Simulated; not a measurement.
# Cs4Si2Os4, PBE: a self-consistent calculation at fixed positions

Program: an electronic-structure code (development build), plane waves with its own PAW datasets. The cell is a known structure type with other elements put in, at an estimated volume. It was generated, and needn't be a real material.

## Input

Lengths are in Å, energies in eV and positions fractional. Keys for the starting density, mixing and convergence are left out.

```yaml
crystal:
  lattice:
    - [0.0, 0.0, 6.187019]
    - [6.950759, -3.648125, 3.09351]
    - [6.950759, 3.648125, -3.09351]
  atoms:
    - { symbol: Cs, position: [0.3356, 0.0173, 0.6885] }
    - { symbol: Cs, position: [0.6644, 0.9827, 0.3115] }
    - { symbol: Cs, position: [0.1644, 0.6885, 0.0173] }
    - { symbol: Cs, position: [0.8356, 0.3115, 0.9827] }
    - { symbol: Si, position: [0.25, 0.5, 0.5] }
    - { symbol: Si, position: [0.75, 0.5, 0.5] }
    - { symbol: Os, position: [0.3458, 0.7452, 0.4368] }
    - { symbol: Os, position: [0.6542, 0.2548, 0.5632] }
    - { symbol: Os, position: [0.1542, 0.4368, 0.7452] }
    - { symbol: Os, position: [0.8458, 0.5632, 0.2548] }
kpoints:
  mp_grid: { grid: [4, 3, 3], shift: [0.0, 0.5, 0.5] }
magnetization:
  spin_polarized: false
scf:
  occupations: { method: fermi_dirac }
  lower_state_search: "off"
hamiltonian:
  pseudopotentials: { kind: paw }
  xc: pbe
basis:
  ecutwfc: 420
```

## Result

- Free energy: -69480.1945 eV per cell, -6948.0195 eV per atom (its zero depends on the PAW datasets)
- Energy extrapolated to zero smearing: -69479.9076 eV per cell
- Valence electrons: 108
- k-points at the start of the run: 14
- Spin: not polarised

Electrons near each atom are the smooth valence density's integral over a sphere (radii in Å: Cs 1.40, Si 1.40, Os 1.40). The spheres may overlap, only waves up to 11 Å⁻¹ are summed, and the values aren't ionic charges.

| Atom | Electrons |
|---|---|
| Cs 1 | 6.70 |
| Cs 2 | 6.70 |
| Cs 3 | 6.70 |
| Cs 4 | 6.70 |
| Si 5 | 4.32 |
| Si 6 | 4.32 |
| Os 7 | 14.84 |
| Os 8 | 14.84 |
| Os 9 | 14.84 |
| Os 10 | 14.84 |

Long-wave Fourier components of the smooth valence density, as its integral over the cell times exp(-iG·r), in electrons:

| h k l | d, Å | Re | Im |
|---|---|---|---|
| 0 1 1 | 6.951 | 22.6 | 0.00 |
| 0 0 1 | 6.460 | -24.7 | 0.00 |
| 0 1 0 | 6.460 | -24.7 | 0.00 |
| 0 1 2 | 3.912 | -8.68 | 0.00 |
| 0 2 1 | 3.912 | -8.68 | 0.00 |
| 1 0 -2 | 3.904 | -19.0 | 0.00 |
| 1 1 1 | 3.904 | -19.0 | 0.00 |
| 1 2 0 | 3.904 | 19.0 | 0.00 |
| 1 -1 -1 | 3.904 | 19.0 | 0.00 |
| 0 1 -1 | 3.648 | -19.6 | 0.00 |
| 0 2 2 | 3.475 | -37.1 | 0.00 |
| 0 0 2 | 3.230 | -1.65 | 0.00 |
| 0 2 0 | 3.230 | -1.65 | 0.00 |
| 2 1 -1 | 3.094 | 48.2 | 0.00 |

This state isn't known to be the ground state.
